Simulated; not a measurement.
# U2P2, r2SCAN: a self-consistent calculation at fixed positions

Program: an electronic-structure code (development build), plane waves with its own PAW datasets. The cell is a known structure type with other elements put in, at an estimated volume. It was generated, and needn't be a real material.

## Input

Lengths are in Å, energies in eV and positions fractional. Keys for the starting density, mixing and convergence are left out.

```yaml
crystal:
  lattice:
    - [5.94454069, 2.97227035, 2.97227035]
    - [2.97227035, 5.94454069, 2.97227035]
    - [2.97227035, 2.97227035, 5.94454069]
  atoms:
    - { symbol: U, position: [0.0, 0.0, 0.0], spin: 3.0 }
    - { symbol: U, position: [0.5, 0.5, 0.5], spin: 3.0 }
    - { symbol: P, position: [0.25, 0.25, 0.25] }
    - { symbol: P, position: [0.75, 0.75, 0.75] }
kpoints:
  mp_grid: { grid: [5, 5, 5], shift: [0.0, 0.0, 0.0] }
magnetization:
  spin_polarized: true
scf:
  occupations: { method: fermi_dirac }
hamiltonian:
  pseudopotentials: { kind: paw }
  xc: r2scan
basis:
  ecutwfc: 500
```

## Result

- Free energy: -29721.5513 eV per cell, -7430.3878 eV per atom (its zero depends on the PAW datasets)
- Energy extrapolated to zero smearing: -29721.5113 eV per cell
- Valence electrons: 38
- k-points at the start of the run: 63 (the crystal's symmetry wasn't imposed)
- Spin: collinear
- Total spin moment of the cell: about 5.7 μB

Electrons near each atom are the smooth valence density's integral over a sphere (radii in Å: U 1.40, P 1.39). The spheres may overlap, only waves up to 11 Å⁻¹ are summed, and the values aren't ionic charges. The spin moments are the program's own, from other spheres that don't overlap.

| Atom | Electrons | Spin moment, μB |
|---|---|---|
| U 1 | 10.80 | 2.48 |
| U 2 | 10.80 | 2.48 |
| P 3 | 4.62 | -0.10 |
| P 4 | 4.62 | -0.10 |

Long-wave Fourier components of the smooth valence density, as the integral over the cell of the density times exp(-iG·r), in electrons:

| h k l | d, Å | Re | Im |
|---|---|---|---|
| 2 2 2 | 3.432 | 8.60 | 0.00 |
| 0 1 1 | 3.432 | 8.57 | 0.00 |
| 1 0 1 | 3.432 | 8.57 | 0.00 |
| 1 1 0 | 3.432 | 8.57 | 0.00 |
| 1 1 2 | 2.972 | 14.4 | 0.00 |
| 1 2 1 | 2.972 | 14.4 | 0.00 |
| 2 1 1 | 2.972 | 14.4 | 0.00 |
| 2 3 3 | 2.102 | 5.87 | 0.00 |
| 3 2 3 | 2.102 | 5.87 | 0.00 |
| 3 3 2 | 2.102 | 5.87 | 0.00 |
| 0 1 -1 | 2.102 | 5.85 | 0.00 |
| 1 0 -1 | 2.102 | 5.85 | 0.00 |
| 1 -1 0 | 2.102 | 5.85 | 0.00 |
| 3 3 4 | 1.792 | 2.83 | 0.00 |

This state isn't known to be the ground state. An open f shell has many self-consistent states, and a run often ends in a higher one.
